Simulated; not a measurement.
# ReCl, PBE: a self-consistent calculation at fixed positions

Program: an electronic-structure code (development build), plane waves with its own PAW datasets. The cell is a known structure type with other elements put in, at an estimated volume. It was generated, and needn't be a real material.

## Input

Lengths are in Å, energies in eV and positions fractional. Keys for the starting density, mixing and convergence are left out.

```yaml
crystal:
  lattice:
    - [-2.828104, 2.871378, 0.0]
    - [2.828104, 0.0, 3.086731]
    - [2.828104, 2.871378, 0.0]
  atoms:
    - { symbol: Re, position: [0.0, 0.0, 0.0] }
    - { symbol: Cl, position: [0.5, 0.0, 0.5] }
kpoints:
  mp_grid: { grid: [5, 6, 5], shift: [0.5, 0.0, 0.5] }
magnetization:
  spin_polarized: false
scf:
  occupations: { method: fermi_dirac }
  lower_state_search: "off"
hamiltonian:
  pseudopotentials: { kind: paw }
  xc: pbe
basis:
  ecutwfc: 420
```

## Result

- Free energy: -11941.5526 eV per cell, -5970.7763 eV per atom (its zero depends on the PAW datasets)
- Energy extrapolated to zero smearing: -11941.4139 eV per cell
- Valence electrons: 22
- k-points at the start of the run: 48
- Spin: not polarised

Electrons near each atom are the smooth valence density's integral over a sphere (radii in Å: Re 1.40, Cl 1.28). The spheres may overlap, only waves up to 11 Å⁻¹ are summed, and the values aren't ionic charges.

| Atom | Electrons |
|---|---|
| Re 1 | 13.00 |
| Cl 2 | 6.08 |

Long-wave Fourier components of the smooth valence density, as its integral over the cell times exp(-iG·r), in electrons:

| h k l | d, Å | Re | Im |
|---|---|---|---|
| 0 0 1 | 3.374 | 5.19 | 0.00 |
| 0 1 1 | 3.374 | 5.19 | 0.00 |
| 1 0 0 | 3.374 | 5.19 | 0.00 |
| 1 -1 0 | 3.374 | 5.19 | 0.00 |
| 0 1 0 | 3.087 | 11.9 | 0.00 |
| 1 0 1 | 2.871 | 11.0 | 0.00 |
| 1 -1 -1 | 2.828 | 10.8 | 0.00 |
| 1 -1 1 | 2.102 | 6.71 | 0.00 |
| 1 1 1 | 2.102 | 6.71 | 0.00 |
| 1 0 -1 | 2.085 | 6.61 | 0.00 |
| 1 -2 -1 | 2.085 | 6.61 | 0.00 |
| 0 1 2 | 2.015 | 6.16 | 0.00 |
| 2 -1 0 | 2.015 | 6.16 | 0.00 |
| 0 1 -1 | 1.833 | 2.94 | 0.00 |

This state isn't known to be the ground state.
